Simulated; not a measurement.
# Ge2ErRh2, r2SCAN: a self-consistent calculation at fixed positions

Program: an electronic-structure code (development build), plane waves with its own PAW datasets. The cell is a known structure type with other elements put in, then strained and with its atoms displaced. It was generated, and needn't be a real material.

## Input

Lengths are in Å, energies in eV and positions fractional. Keys for the starting density, mixing and convergence are left out.

```yaml
crystal:
  lattice:
    - [0.108662, 4.014347, -0.036847]
    - [4.073754, 0.108662, -0.088543]
    - [2.20266, 2.107884, -5.312827]
  atoms:
    - { symbol: Ge, position: [0.406578, 0.369397, 0.266332] }
    - { symbol: Ge, position: [0.638698, 0.583919, 0.746805] }
    - { symbol: Er, position: [0.981426, 0.994096, 0.002239] }
    - { symbol: Rh, position: [0.78995, 0.333303, 0.476652] }
    - { symbol: Rh, position: [0.253252, 0.760062, 0.45728] }
kpoints:
  mp_grid: { grid: [5, 5, 4], shift: [0.5, 0.0, 0.0] }
magnetization:
  spin_polarized: false
scf:
  occupations: { method: fermi_dirac }
  lower_state_search: standard
hamiltonian:
  pseudopotentials: { kind: paw }
  xc: r2scan
basis:
  ecutwfc: 500
```

## Result

- Free energy: -33535.8133 eV per cell, -6707.1627 eV per atom (its zero depends on the PAW datasets)
- Energy extrapolated to zero smearing: -33535.6126 eV per cell
- Valence electrons: 84
- k-points at the start of the run: 51
- Spin: not polarised

Electrons near each atom are the smooth valence density's integral over a sphere (radii in Å: Ge 1.40, Er 1.40, Rh 1.40). The spheres may overlap, only waves up to 11 Å⁻¹ are summed, and the values aren't ionic charges.

| Atom | Electrons |
|---|---|
| Ge 1 | 13.84 |
| Ge 2 | 13.51 |
| Er 3 | 19.97 |
| Rh 4 | 16.80 |
| Rh 5 | 16.73 |

Long-wave Fourier components of the smooth valence density, as its integral over the cell times exp(-iG·r), in electrons:

| h k l | d, Å | Re | Im |
|---|---|---|---|
| 0 0 1 | 5.246 | -11.1 | -6.19 |
| 0 1 1 | 3.847 | 11.5 | -1.58 |
| 1 0 1 | 3.766 | -1.24 | 3.84 |
| 0 1 0 | 3.739 | -5.80 | -0.18 |
| 1 0 0 | 3.725 | 3.20 | 3.84 |
| 1 1 1 | 2.934 | 13.9 | 5.61 |
| 1 -1 0 | 2.782 | 11.7 | -7.34 |
| 0 1 2 | 2.709 | 22.3 | 0.26 |
| 1 0 2 | 2.657 | 32.0 | -0.84 |
| 0 0 2 | 2.623 | 12.6 | 8.66 |
| 1 0 -1 | 2.615 | 24.7 | 0.79 |
| 1 1 2 | 2.608 | 24.8 | 1.80 |
| 0 1 -1 | 2.598 | 27.5 | 1.37 |
| 1 1 0 | 2.516 | 31.0 | -5.13 |

This state isn't known to be the ground state.
